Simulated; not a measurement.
# Y2S6Ag2Ba2, PBE: a self-consistent calculation at fixed positions

Program: an electronic-structure code (development build), plane waves with its own PAW datasets. The cell is a known structure type with other elements put in, then strained and with its atoms displaced. It was generated, and needn't be a real material.

## Input

Lengths are in Å, energies in eV and positions fractional. Keys for the starting density, mixing and convergence are left out.

```yaml
crystal:
  lattice:
    - [3.913722, 0.02966, -0.002817]
    - [1.907777, -7.000788, -0.003427]
    - [0.007069, -0.00306, -10.435252]
  atoms:
    - { symbol: "Y", position: [0.012726, 0.014717, 0.998321] }
    - { symbol: "Y", position: [0.002952, 0.982868, 0.510187] }
    - { symbol: S, position: [0.658485, 0.733258, 0.953515] }
    - { symbol: S, position: [0.359735, 0.271772, 0.449498] }
    - { symbol: S, position: [0.342532, 0.279543, 0.05542] }
    - { symbol: S, position: [0.632382, 0.728907, 0.542203] }
    - { symbol: Ag, position: [0.516065, 0.939864, 0.754253] }
    - { symbol: Ag, position: [0.448606, 0.077058, 0.253402] }
    - { symbol: S, position: [0.078294, 0.847684, 0.241746] }
    - { symbol: S, position: [0.939845, 0.144351, 0.75001] }
    - { symbol: Ba, position: [0.232935, 0.495502, 0.751126] }
    - { symbol: Ba, position: [0.758785, 0.518266, 0.239556] }
kpoints:
  mp_grid: { grid: [5, 3, 2], shift: [0.0, 0.5, 0.5] }
magnetization:
  spin_polarized: false
scf:
  occupations: { method: fermi_dirac }
  lower_state_search: "off"
hamiltonian:
  pseudopotentials: { kind: paw }
  xc: pbe
basis:
  ecutwfc: 420
```

## Result

- Free energy: -40209.1342 eV per cell, -3350.7612 eV per atom (its zero depends on the PAW datasets)
- Energy extrapolated to zero smearing: -40209.1340 eV per cell
- Valence electrons: 116
- k-points at the start of the run: 15
- Spin: not polarised

Electrons near each atom are the smooth valence density's integral over a sphere (radii in Å: Y 1.40, S 1.32, Ag 1.40, Ba 1.40). The spheres may overlap, only waves up to 11 Å⁻¹ are summed, and the values aren't ionic charges.

| Atom | Electrons |
|---|---|
| Y 1 | 8.85 |
| Y 2 | 8.84 |
| S 3 | 5.35 |
| S 4 | 5.33 |
| S 5 | 5.40 |
| S 6 | 5.38 |
| Ag 7 | 18.26 |
| Ag 8 | 18.22 |
| S 9 | 5.44 |
| S 10 | 5.53 |
| Ba 11 | 7.34 |
| Ba 12 | 7.37 |

Long-wave Fourier components of the smooth valence density, as its integral over the cell times exp(-iG·r), in electrons:

| h k l | d, Å | Re | Im |
|---|---|---|---|
| 0 0 1 | 10.435 | 0.95 | 0.13 |
| 0 1 0 | 7.015 | 37.7 | -0.66 |
| 0 1 1 | 5.823 | -11.4 | 0.75 |
| 0 1 -1 | 5.820 | 10.7 | -2.72 |
| 0 0 2 | 5.218 | -23.5 | -0.55 |
| 0 1 2 | 4.188 | -9.14 | 2.63 |
| 0 1 -2 | 4.185 | -9.52 | 0.34 |
| 1 0 0 | 3.784 | -16.5 | -4.28 |
| 1 1 0 | 3.755 | -20.7 | -2.24 |
| 1 0 1 | 3.559 | -2.29 | 0.41 |
| 1 0 -1 | 3.556 | 3.99 | -0.35 |
| 1 1 1 | 3.535 | 2.89 | -0.56 |
| 1 1 -1 | 3.532 | -3.96 | -2.69 |
| 0 2 0 | 3.507 | 23.6 | -2.02 |

This state isn't known to be the ground state.
